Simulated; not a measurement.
# BaTiO3, a composed functional: a self-consistent calculation at fixed positions

Program: an electronic-structure code (development build), plane waves with its own PAW datasets. The cell matches entry 2100858 of the Crystallography Open Database, at 1.036 times its volume per atom.

## Input

Lengths are in Å, energies in eV and positions fractional. Keys for the starting density, mixing and convergence are left out.

```yaml
crystal:
  lattice:
    - [4.04752, 0.0, 0.0]
    - [0.0, 4.04752, 0.0]
    - [0.0, 0.0, 4.06593713]
  atoms:
    - { symbol: Ba, position: [0.0, 0.0, 0.0] }
    - { symbol: Ti, position: [0.5, 0.5, 0.482], spin: 1.0 }
    - { symbol: O, position: [0.5, 0.5, 0.016] }
    - { symbol: O, position: [0.5, 0.0, 0.515] }
    - { symbol: O, position: [0.0, 0.5, 0.515] }
kpoints:
  mp_grid: { grid: [3, 3, 3], shift: [0, 0, 0] }
magnetization:
  spin_polarized: true
scf:
  occupations: { method: fermi_dirac }
hamiltonian:
  pseudopotentials: { kind: paw }
  xc: { exchange: pbe, correlation: pbe, exx: { coeff: 0.17, omega: 0.2 } }
basis:
  ecutwfc: 420
```

## Result

The hybrid ran on the mesh above. Its free energy and density were then corrected to a 5×5×5 mesh, by adding the change that a PBE run showed between the two meshes.

- Free energy: -10162.1143 eV per cell, -2032.4229 eV per atom (its zero depends on the PAW datasets)
- Valence electrons: 40
- k-points at the start of the run: 6
- Spin: collinear, with every site's spin moment under 0.01 μB

Electrons near each atom are the smooth valence density's integral over a sphere (radii in Å: Ba 1.40, Ti 1.40, O 0.95). The spheres may overlap, only waves up to 11 Å⁻¹ are summed, and the values aren't ionic charges.

| Atom | Electrons |
|---|---|
| Ba 1 | 7.41 |
| Ti 2 | 11.50 |
| O 3 | 5.72 |
| O 4 | 5.71 |
| O 5 | 5.71 |

Long-wave Fourier components of the smooth valence density, as its integral over the cell times exp(-iG·r), in electrons:

| h k l | d, Å | Re | Im |
|---|---|---|---|
| 0 0 1 | 4.066 | -8.44 | -0.54 |
| 0 1 0 | 4.048 | -8.49 | 0.00 |
| 1 0 0 | 4.048 | -8.49 | 0.00 |
| 0 1 1 | 2.869 | 5.56 | 1.25 |
| 0 1 -1 | 2.869 | 5.56 | -1.25 |
| 1 0 1 | 2.869 | 5.56 | 1.25 |
| 1 0 -1 | 2.869 | 5.56 | -1.25 |
| 1 1 0 | 2.862 | 5.55 | 0.00 |
| 1 -1 0 | 2.862 | 5.55 | 0.00 |
| 1 1 1 | 2.340 | 7.24 | -1.73 |
| 1 1 -1 | 2.340 | 7.24 | 1.73 |
| 1 -1 1 | 2.340 | 7.24 | -1.73 |
| 1 -1 -1 | 2.340 | 7.24 | 1.73 |
| 0 0 2 | 2.033 | 14.9 | -0.73 |

This state isn't known to be the ground state.
